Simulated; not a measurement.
# Se6Cl2Ag2Bi4Te, PBE: a self-consistent calculation at fixed positions

Program: an electronic-structure code (development build), plane waves with its own PAW datasets. The cell is a crystal's, with a point defect. It was generated, and needn't be a real material.

## Input

Lengths are in Å, energies in eV and positions fractional. Keys for the starting density, mixing and convergence are left out.

```yaml
crystal:
  lattice:
    - [7.98783, 0.032618, 0.115777]
    - [0.016799, 4.184113, 0.076754]
    - [-2.573889, 0.19063, 10.901564]
  atoms:
    - { symbol: Se, position: [0.062285, 0.2434, 0.154588] }
    - { symbol: Se, position: [0.945272, 0.767366, 0.843419] }
    - { symbol: Se, position: [0.204509, 0.266938, 0.674231] }
    - { symbol: Se, position: [0.808348, 0.730617, 0.337414] }
    - { symbol: Cl, position: [0.591276, 0.248905, 0.902746] }
    - { symbol: Cl, position: [0.414616, 0.745465, 0.106894] }
    - { symbol: Ag, position: [0.055557, 0.243116, 0.425708] }
    - { symbol: Ag, position: [0.94126, 0.743219, 0.584693] }
    - { symbol: Se, position: [0.682517, 0.272822, 0.592831] }
    - { symbol: Se, position: [0.315374, 0.771115, 0.419043] }
    - { symbol: Bi, position: [0.538481, 0.247495, 0.340405] }
    - { symbol: Bi, position: [0.461144, 0.745561, 0.647455] }
    - { symbol: Bi, position: [0.187074, 0.254271, 0.931847] }
    - { symbol: Bi, position: [0.810195, 0.756487, 0.06421] }
    - { symbol: Te, position: [0.557805, 0.263199, 0.088395] }
kpoints:
  mp_grid: { grid: [3, 4, 2], shift: [0.0, 0.5, 0.5] }
magnetization:
  spin_polarized: true
scf:
  occupations: { method: fermi_dirac }
hamiltonian:
  pseudopotentials: { kind: paw }
  xc: pbe
total_charge: 1
basis:
  ecutwfc: 420
```

## Result

- Free energy: -106730.4137 eV per cell, -7115.3609 eV per atom (its zero depends on the PAW datasets)
- Energy extrapolated to zero smearing: -106730.3488 eV per cell
- Valence electrons: 223
- k-points at the start of the run: 12
- Spin: collinear, with every site's spin moment under 0.01 μB

Electrons near each atom are the smooth valence density's integral over a sphere (radii in Å: Se 1.40, Cl 1.28, Ag 1.40, Bi 1.40, Te 1.40). The spheres may overlap, only waves up to 11 Å⁻¹ are summed, and the values aren't ionic charges.

| Atom | Electrons |
|---|---|
| Se 1 | 14.85 |
| Se 2 | 14.88 |
| Se 3 | 14.93 |
| Se 4 | 14.91 |
| Cl 5 | 6.41 |
| Cl 6 | 6.40 |
| Ag 7 | 17.88 |
| Ag 8 | 17.88 |
| Se 9 | 14.93 |
| Se 10 | 14.98 |
| Bi 11 | 12.68 |
| Bi 12 | 12.72 |
| Bi 13 | 12.65 |
| Bi 14 | 12.73 |
| Te 15 | 14.55 |

Long-wave Fourier components of the smooth valence density, as its integral over the cell times exp(-iG·r), in electrons:

| h k l | d, Å | Re | Im |
|---|---|---|---|
| 0 0 1 | 10.932 | -23.3 | -5.94 |
| 1 0 0 | 7.800 | 18.7 | 4.61 |
| 1 0 -1 | 7.118 | -13.4 | -3.60 |
| 1 0 1 | 5.786 | 4.69 | 11.6 |
| 0 0 2 | 5.466 | 22.5 | -13.6 |
| 1 0 -2 | 5.014 | -6.70 | -10.5 |
| 0 1 0 | 4.182 | -2.19 | -11.8 |
| 1 0 2 | 4.081 | 11.0 | 13.6 |
| 0 1 1 | 3.954 | -7.07 | -12.9 |
| 2 0 -1 | 3.953 | 3.92 | -3.41 |
| 2 0 0 | 3.900 | 19.8 | -6.87 |
| 0 1 -1 | 3.859 | 10.6 | -9.61 |
| 1 1 0 | 3.711 | -22.3 | 8.14 |
| 1 -1 0 | 3.661 | 26.1 | -13.9 |

This state isn't known to be the ground state.
